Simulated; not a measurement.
# TbF2, a composed functional: a self-consistent calculation at fixed positions

Program: an electronic-structure code (development build), plane waves with its own PAW datasets. The system is an isolated atom, molecule or cluster in a periodic box.

## Input

Lengths are in Å, energies in eV and positions fractional. Keys for the starting density, mixing and convergence are left out.

```yaml
crystal:
  lattice:
    - [14.967094, 0.0, 0.0]
    - [0.0, 14.967094, 0.0]
    - [0.0, 0.0, 14.967094]
  atoms:
    - { symbol: Tb, position: [0.5, 0.5, 0.5] }
    - { symbol: F, position: [0.639627941, 0.5, 0.596864164] }
    - { symbol: F, position: [0.360372059, 0.5, 0.596864164] }
kpoints:
  mp_grid: { grid: [1, 1, 1], shift: [0.0, 0.0, 0.0] }
magnetization:
  spin_polarized: false
scf:
  occupations: { method: fermi_dirac }
  lower_state_search: standard
hamiltonian:
  pseudopotentials: { kind: paw }
  xc: { exchange: r2scan, correlation: pbe }
total_charge: 1
basis:
  ecutwfc: 500
```

## Result

- Free energy: -11562.1861 eV per cell, -3854.0620 eV per atom (its zero depends on the PAW datasets)
- Energy extrapolated to zero smearing: -11562.0648 eV per cell
- Valence electrons: 32
- k-points at the start of the run: 1
- Spin: not polarised

Electrons near each atom are the smooth valence density's integral over a sphere (radii in Å: Tb 1.40, F 0.96). The spheres may overlap, only waves up to 11 Å⁻¹ are summed, and the values aren't ionic charges.

| Atom | Electrons |
|---|---|
| Tb 1 | 16.37 |
| F 2 | 6.56 |
| F 3 | 6.56 |

Long-wave Fourier components of the smooth valence density, as its integral over the cell times exp(-iG·r), in electrons:

| h k l | d, Å | Re | Im |
|---|---|---|---|
| 0 0 1 | 14.967 | -28.9 | 8.46 |
| 0 1 0 | 14.967 | -31.5 | 0.00 |
| 1 0 0 | 14.967 | -26.2 | 0.00 |
| 0 1 1 | 10.583 | 28.5 | -8.35 |
| 0 1 -1 | 10.583 | 28.5 | 8.35 |
| 1 0 1 | 10.583 | 24.2 | -5.38 |
| 1 0 -1 | 10.583 | 24.2 | 5.38 |
| 1 1 0 | 10.583 | 25.9 | 0.00 |
| 1 -1 0 | 10.583 | 25.9 | 0.00 |
| 1 1 1 | 8.641 | -23.8 | 5.31 |
| 1 1 -1 | 8.641 | -23.8 | -5.31 |
| 1 -1 1 | 8.641 | -23.8 | 5.31 |
| 1 -1 -1 | 8.641 | -23.8 | -5.31 |
| 0 0 2 | 7.484 | 21.0 | -13.4 |

This state isn't known to be the ground state.
